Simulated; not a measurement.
# TlGa2Se4, BLYP with spin-orbit coupling: a self-consistent calculation at fixed positions

Program: an electronic-structure code (development build), plane waves with its own PAW datasets. The cell is a known structure type with other elements put in, at an estimated volume. It was generated, and needn't be a real material.

## Input

Lengths are in Å, energies in eV and positions fractional. Keys for the starting density, mixing and convergence are left out.

```yaml
crystal:
  lattice:
    - [0.0, 5.739942, 0.0]
    - [5.739942, 0.0, 0.0]
    - [2.869971, 2.869971, -5.33267]
  atoms:
    - { symbol: Tl, position: [0.0, 0.0, 0.0] }
    - { symbol: Ga, position: [0.5, 0.5, 0.0] }
    - { symbol: Ga, position: [0.75, 0.25, 0.5] }
    - { symbol: Se, position: [0.4049, 0.4092, 0.7252] }
    - { symbol: Se, position: [0.5908, 0.1301, 0.2748] }
    - { symbol: Se, position: [0.8699, 0.8656, 0.7252] }
    - { symbol: Se, position: [0.1344, 0.5951, 0.2748] }
kpoints:
  mp_grid: { grid: [4, 4, 4], shift: [0.0, 0.0, 0.5] }
magnetization:
  noncollinear: true
  spin_orbit: true
scf:
  occupations: { method: fermi_dirac, width: 0.0271 }
hamiltonian:
  pseudopotentials: { kind: paw_fr }
  xc: blyp
basis:
  ecutwfc: 420
```

## Result

- Free energy: -41017.5648 eV per cell, -5859.6521 eV per atom (its zero depends on the PAW datasets)
- Energy extrapolated to zero smearing: -41017.5573 eV per cell
- Valence electrons: 103
- k-points at the start of the run: 12
- Spin: spinor wavefunctions, with every site's spin moment under 0.01 μB

Electrons near each atom are the smooth valence density's integral over a sphere (radii in Å: Tl 1.40, Ga 1.40, Se 1.40). The spheres may overlap, only waves up to 11 Å⁻¹ are summed, and the values aren't ionic charges.

| Atom | Electrons |
|---|---|
| Tl 1 | 11.48 |
| Ga 2 | 12.31 |
| Ga 3 | 12.27 |
| Se 4 | 15.16 |
| Se 5 | 15.16 |
| Se 6 | 15.16 |
| Se 7 | 15.16 |

Long-wave Fourier components of the smooth valence density, as its integral over the cell times exp(-iG·r), in electrons:

| h k l | d, Å | Re | Im |
|---|---|---|---|
| 0 0 1 | 5.333 | 1.62 | 0.00 |
| 0 1 0 | 5.054 | -5.41 | -10.5 |
| 0 1 1 | 5.054 | -5.41 | 10.5 |
| 1 0 0 | 5.054 | -5.41 | 10.5 |
| 1 0 1 | 5.054 | -5.41 | -10.5 |
| 1 1 1 | 4.059 | 9.65 | 0.00 |
| 1 -1 0 | 4.059 | 9.65 | 0.00 |
| 1 1 0 | 3.230 | 26.2 | 44.5 |
| 1 1 2 | 3.230 | 26.2 | -44.5 |
| 1 -1 1 | 3.230 | 26.2 | 44.5 |
| 1 -1 -1 | 3.230 | 26.2 | -44.5 |
| 0 1 2 | 3.022 | 2.53 | -9.24 |
| 0 1 -1 | 3.022 | 2.53 | 9.24 |
| 1 0 2 | 3.022 | 2.53 | 9.24 |

This state isn't known to be the ground state.
